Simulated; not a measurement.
# Te4Ir2I2, r2SCAN +U with spin-orbit coupling: a self-consistent calculation at fixed positions

Program: an electronic-structure code (development build), plane waves with its own PAW datasets. The cell is a known structure type with other elements put in, then strained and with its atoms displaced. It was generated, and needn't be a real material.

## Input

Lengths are in Å, energies in eV and positions fractional. Keys for the starting density, mixing and convergence are left out.

```yaml
crystal:
  lattice:
    - [4.058766, 0.00749, 0.007477]
    - [0.023229, 12.434575, 0.071705]
    - [0.00874, 0.027025, 4.725149]
  atoms:
    - { symbol: Te, position: [0.494969, 0.098324, 0.241047] }
    - { symbol: Te, position: [0.492849, 0.386407, 0.20202] }
    - { symbol: Te, position: [0.511746, 0.93246, 0.827744] }
    - { symbol: Te, position: [0.530816, 0.569789, 0.801843] }
    - { symbol: Ir, position: [0.000903, 0.995931, 0.533069], spin: 1, spin_axis: [0.00185, 0.00572, 0.99998] }
    - { symbol: Ir, position: [0.004046, 0.512007, 0.52289], spin: -1, spin_axis: [0.00185, 0.00572, 0.99998] }
    - { symbol: I, position: [0.111506, 0.241263, 0.754478] }
    - { symbol: I, position: [0.977955, 0.733803, 0.33216] }
kpoints:
  mp_grid: { grid: [5, 2, 4], shift: [0.0, 0.5, 0.5] }
magnetization:
  noncollinear: true
  spin_orbit: true
scf:
  occupations: { method: fermi_dirac }
hamiltonian:
  pseudopotentials: { kind: paw_fr }
  xc: r2scan
  hubbard:
    projectors: all-electron-ortho-atomic
    sites: [{ species: Ir, l: d, u_eff: 2.66 }]
basis:
  ecutwfc: 500
```

## Result

- Free energy: -66808.8613 eV per cell, -8351.1077 eV per atom (its zero depends on the PAW datasets)
- Energy extrapolated to zero smearing: -66808.7889 eV per cell
- Valence electrons: 132
- k-points at the start of the run: 40
- Spin: spinor wavefunctions
- Total spin moment of the cell: about (0.0, 0.0, 0.2) μB

Electrons near each atom are the smooth valence density's integral over a sphere (radii in Å: Te 1.40, Ir 1.40, I 1.40). The spheres may overlap, only waves up to 11 Å⁻¹ are summed, and the values aren't ionic charges. The spin moments are the program's own, under a smooth weight round each atom that overlaps its neighbours', so an atom can show some of a neighbour's spin and they needn't add up to the total.

| Atom | Electrons | Spin moment (x, y, z), μB |
|---|---|---|
| Te 1 | 14.05 | 0.00, 0.00, -0.01 |
| Te 2 | 13.94 | 0.00, 0.00, -0.01 |
| Te 3 | 14.13 | 0.00, 0.00, 0.01 |
| Te 4 | 14.14 | 0.00, 0.00, 0.02 |
| Ir 5 | 15.92 | 0.00, -0.01, 0.59 |
| Ir 6 | 15.93 | 0.00, -0.01, -0.47 |
| I 7 | 15.05 | 0.00, 0.00, 0.00 |
| I 8 | 15.03 | 0.00, 0.00, 0.01 |

Eigenvalues of the Hubbard occupation matrices (spin and orbital together):

- Ir 5 5d: 0.23 0.59 0.64 0.92 0.93 0.94 0.95 0.96 0.97 0.97
- Ir 6 5d: 0.32 0.61 0.65 0.88 0.91 0.93 0.95 0.95 0.97 0.97

Long-wave Fourier components of the smooth valence density, as its integral over the cell times exp(-iG·r), in electrons:

| h k l | d, Å | Re | Im |
|---|---|---|---|
| 0 1 0 | 12.434 | 0.28 | -4.49 |
| 0 2 0 | 6.217 | 24.8 | -5.70 |
| 0 0 1 | 4.725 | -18.6 | 4.93 |
| 0 1 1 | 4.434 | 0.61 | -5.88 |
| 0 1 -1 | 4.400 | -0.03 | -7.79 |
| 0 3 0 | 4.145 | 5.58 | 5.57 |
| 1 0 0 | 4.059 | 1.12 | -4.50 |
| 1 1 0 | 3.863 | -12.8 | 7.00 |
| 1 -1 0 | 3.854 | 9.58 | -9.93 |
| 0 2 1 | 3.783 | -11.6 | 16.7 |
| 0 2 -1 | 3.741 | -11.7 | -4.34 |
| 1 2 0 | 3.404 | -14.7 | 2.17 |
| 1 -2 0 | 3.393 | -15.8 | 11.6 |
| 0 3 1 | 3.134 | -53.6 | 0.61 |

This state isn't known to be the ground state.
